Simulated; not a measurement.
# Cr4Te4, PBE: a self-consistent calculation at fixed positions

Program: an electronic-structure code (development build), plane waves with its own PAW datasets. The cell is disordered. It was generated, and needn't be a real material.

## Input

Lengths are in Å, energies in eV and positions fractional. Keys for the starting density, mixing and convergence are left out.

```yaml
crystal:
  lattice:
    - [5.448693, -0.374312, -0.276813]
    - [-0.30951, 5.866291, 0.695334]
    - [1.295698, 0.348561, 5.359389]
  atoms:
    - { symbol: Cr, position: [0.958579, 0.11578, 0.320336] }
    - { symbol: Cr, position: [0.014075, 0.815654, 0.762547] }
    - { symbol: Cr, position: [0.369127, 0.688663, 0.390351] }
    - { symbol: Cr, position: [0.432288, 0.013581, 0.938156] }
    - { symbol: Te, position: [0.446992, 0.169342, 0.424027] }
    - { symbol: Te, position: [0.822176, 0.529256, 0.456454] }
    - { symbol: Te, position: [0.488724, 0.496188, 0.957439] }
    - { symbol: Te, position: [0.068268, 0.288928, 0.798832] }
kpoints:
  mp_grid: { grid: [4, 3, 4], shift: [0.5, 0.5, 0.5] }
magnetization:
  spin_polarized: false
scf:
  occupations: { method: fermi_dirac }
  lower_state_search: "off"
hamiltonian:
  pseudopotentials: { kind: paw }
  xc: pbe
basis:
  ecutwfc: 420
```

## Result

- Free energy: -41420.6337 eV per cell, -5177.5792 eV per atom (its zero depends on the PAW datasets)
- Energy extrapolated to zero smearing: -41420.3573 eV per cell
- Valence electrons: 120
- k-points at the start of the run: 24
- Spin: not polarised

Electrons near each atom are the smooth valence density's integral over a sphere (radii in Å: Cr 1.40, Te 1.40). The spheres may overlap, only waves up to 11 Å⁻¹ are summed, and the values aren't ionic charges.

| Atom | Electrons |
|---|---|
| Cr 1 | 13.02 |
| Cr 2 | 12.99 |
| Cr 3 | 13.06 |
| Cr 4 | 13.02 |
| Te 5 | 14.24 |
| Te 6 | 14.21 |
| Te 7 | 14.15 |
| Te 8 | 14.22 |

Long-wave Fourier components of the smooth valence density, as its integral over the cell times exp(-iG·r), in electrons:

| h k l | d, Å | Re | Im |
|---|---|---|---|
| 0 1 0 | 5.760 | -1.59 | -9.19 |
| 0 0 1 | 5.334 | -10.0 | 4.39 |
| 1 0 0 | 5.309 | -3.30 | -10.7 |
| 0 1 1 | 4.351 | 1.04 | -3.11 |
| 1 -1 0 | 4.259 | 4.04 | -7.55 |
| 1 0 1 | 4.221 | -4.42 | 4.80 |
| 1 1 0 | 3.625 | 3.88 | -11.8 |
| 0 1 -1 | 3.586 | 7.00 | -0.28 |
| 1 1 1 | 3.445 | -4.37 | -8.60 |
| 1 0 -1 | 3.427 | -14.9 | -19.0 |
| 1 -1 1 | 3.366 | 15.4 | 9.81 |
| 1 -1 -1 | 3.291 | -0.13 | 2.35 |
| 0 2 0 | 2.880 | 2.03 | -16.4 |
| 0 2 1 | 2.765 | -11.6 | 14.2 |

This state isn't known to be the ground state.
